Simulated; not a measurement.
# Fe2Nb2O8, a composed functional: a self-consistent calculation at fixed positions

Program: an electronic-structure code (development build), plane waves with its own PAW datasets. The cell matches entry 2002235 of the Crystallography Open Database, at 0.991 times its volume per atom.

## Input

Lengths are in Å, energies in eV and positions fractional. Keys for the starting density, mixing and convergence are left out.

```yaml
crystal:
  lattice:
    - [4.9776885, 0.0, 0.0]
    - [0.0, 5.59092537, 0.0]
    - [-0.00484607, 0.0, 4.62370625]
  atoms:
    - { symbol: Fe, position: [0.25, 0.6687, 0.5] }
    - { symbol: Fe, position: [0.75, 0.3313, 0.5] }
    - { symbol: Nb, position: [0.25, 0.1824, 0.0] }
    - { symbol: Nb, position: [0.75, 0.8176, 0.0] }
    - { symbol: O, position: [0.919, 0.116, 0.767] }
    - { symbol: O, position: [0.581, 0.116, 0.233] }
    - { symbol: O, position: [0.081, 0.884, 0.233] }
    - { symbol: O, position: [0.419, 0.884, 0.767] }
    - { symbol: O, position: [0.418, 0.384, 0.738] }
    - { symbol: O, position: [0.082, 0.384, 0.262] }
    - { symbol: O, position: [0.582, 0.616, 0.262] }
    - { symbol: O, position: [0.918, 0.616, 0.738] }
kpoints:
  mp_grid: { grid: [4, 3, 4], shift: [0.0, 0.0, 0.0] }
magnetization:
  spin_polarized: false
scf:
  occupations: { method: fermi_dirac }
  lower_state_search: "off"
hamiltonian:
  pseudopotentials: { kind: paw }
  xc: { exchange: r2scan, correlation: pbe }
basis:
  ecutwfc: 500
```

## Result

- Free energy: -22650.2225 eV per cell, -1887.5185 eV per atom (its zero depends on the PAW datasets)
- Energy extrapolated to zero smearing: -22650.0440 eV per cell
- Valence electrons: 106
- k-points at the start of the run: 20
- Spin: not polarised

Electrons near each atom are the smooth valence density's integral over a sphere (radii in Å: Fe 1.40, Nb 1.40, O 0.95). The spheres may overlap, only waves up to 11 Å⁻¹ are summed, and the values aren't ionic charges.

| Atom | Electrons |
|---|---|
| Fe 1 | 16.04 |
| Fe 2 | 16.04 |
| Nb 3 | 12.07 |
| Nb 4 | 12.07 |
| O 5 | 5.79 |
| O 6 | 5.79 |
| O 7 | 5.79 |
| O 8 | 5.79 |
| O 9 | 5.79 |
| O 10 | 5.79 |
| O 11 | 5.79 |
| O 12 | 5.79 |

Long-wave Fourier components of the smooth valence density, as its integral over the cell times exp(-iG·r), in electrons:

| h k l | d, Å | Re | Im |
|---|---|---|---|
| 0 1 0 | 5.591 | -5.33 | 0.00 |
| 0 0 1 | 4.624 | -7.70 | 0.00 |
| 1 1 0 | 3.718 | 7.09 | 0.00 |
| 1 -1 0 | 3.718 | -7.09 | 0.00 |
| 0 1 1 | 3.563 | 20.9 | 0.00 |
| 0 1 -1 | 3.563 | 20.9 | 0.00 |
| 1 1 -1 | 2.898 | -29.7 | 0.00 |
| 1 -1 -1 | 2.898 | 29.7 | 0.00 |
| 1 1 1 | 2.896 | -29.7 | 0.00 |
| 1 -1 1 | 2.896 | 29.7 | 0.00 |
| 0 2 0 | 2.796 | -15.6 | 0.00 |
| 2 0 0 | 2.489 | -14.4 | 0.00 |
| 1 2 0 | 2.437 | -9.72 | 0.00 |
| 1 -2 0 | 2.437 | 9.72 | 0.00 |

This state isn't known to be the ground state.
